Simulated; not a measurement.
# Sn2Er2Pt4, PBE: a self-consistent calculation at fixed positions

Program: an electronic-structure code (development build), plane waves with its own PAW datasets. The cell matches entry 1524782 of the Crystallography Open Database, at 1.036 times its volume per atom.

## Input

Lengths are in Å, energies in eV and positions fractional. Keys for the starting density, mixing and convergence are left out.

```yaml
crystal:
  lattice:
    - [2.27594, 3.942041, 0.0]
    - [-2.27594, 3.942041, 0.0]
    - [0.0, 0.0, 9.046077]
  atoms:
    - { symbol: Sn, position: [0.0, 0.0, 0.0] }
    - { symbol: Sn, position: [0.0, 0.0, 0.5] }
    - { symbol: Er, position: [0.3333, 0.3334, 0.25] }
    - { symbol: Er, position: [0.6666, 0.6667, 0.75] }
    - { symbol: Pt, position: [0.3333, 0.3334, 0.59] }
    - { symbol: Pt, position: [0.6666, 0.6667, 0.09] }
    - { symbol: Pt, position: [0.3333, 0.3334, 0.91] }
    - { symbol: Pt, position: [0.6667, 0.6667, 0.41] }
kpoints:
  mp_grid: { grid: [5, 5, 2], shift: [0.0, 0.0, 0.0] }
magnetization:
  spin_polarized: false
scf:
  occupations: { method: fermi_dirac }
  lower_state_search: "off"
hamiltonian:
  pseudopotentials: { kind: paw }
  xc: pbe
basis:
  ecutwfc: 420
```

## Result

- Free energy: -86319.6600 eV per cell, -10789.9575 eV per atom (its zero depends on the PAW datasets)
- Energy extrapolated to zero smearing: -86319.0424 eV per cell
- Valence electrons: 144
- k-points at the start of the run: 26
- Spin: not polarised

Electrons near each atom are the smooth valence density's integral over a sphere (radii in Å: Sn 1.40, Er 1.40, Pt 1.40). The spheres may overlap, only waves up to 11 Å⁻¹ are summed, and the values aren't ionic charges.

| Atom | Electrons |
|---|---|
| Sn 1 | 12.37 |
| Sn 2 | 12.37 |
| Er 3 | 20.02 |
| Er 4 | 20.02 |
| Pt 5 | 17.04 |
| Pt 6 | 17.03 |
| Pt 7 | 17.03 |
| Pt 8 | 17.04 |

Long-wave Fourier components of the smooth valence density, as its integral over the cell times exp(-iG·r), in electrons:

| h k l | d, Å | Re | Im |
|---|---|---|---|
| 0 0 2 | 4.523 | 9.95 | 0.00 |
| 0 1 0 | 3.942 | -23.8 | 0.01 |
| 1 0 0 | 3.942 | -23.8 | -0.01 |
| 1 1 0 | 3.942 | -23.8 | 0.00 |
| 0 1 1 | 3.614 | -4.55 | 0.00 |
| 0 1 -1 | 3.614 | 4.55 | 0.00 |
| 1 0 1 | 3.614 | -4.55 | -0.01 |
| 1 0 -1 | 3.614 | 4.54 | 0.00 |
| 1 1 1 | 3.614 | 4.56 | 0.00 |
| 1 1 -1 | 3.614 | -4.55 | -0.01 |
| 0 1 2 | 2.972 | 21.4 | 0.00 |
| 0 1 -2 | 2.972 | 21.4 | 0.00 |
| 1 0 2 | 2.972 | 21.4 | 0.01 |
| 1 0 -2 | 2.972 | 21.4 | 0.00 |

This state isn't known to be the ground state.
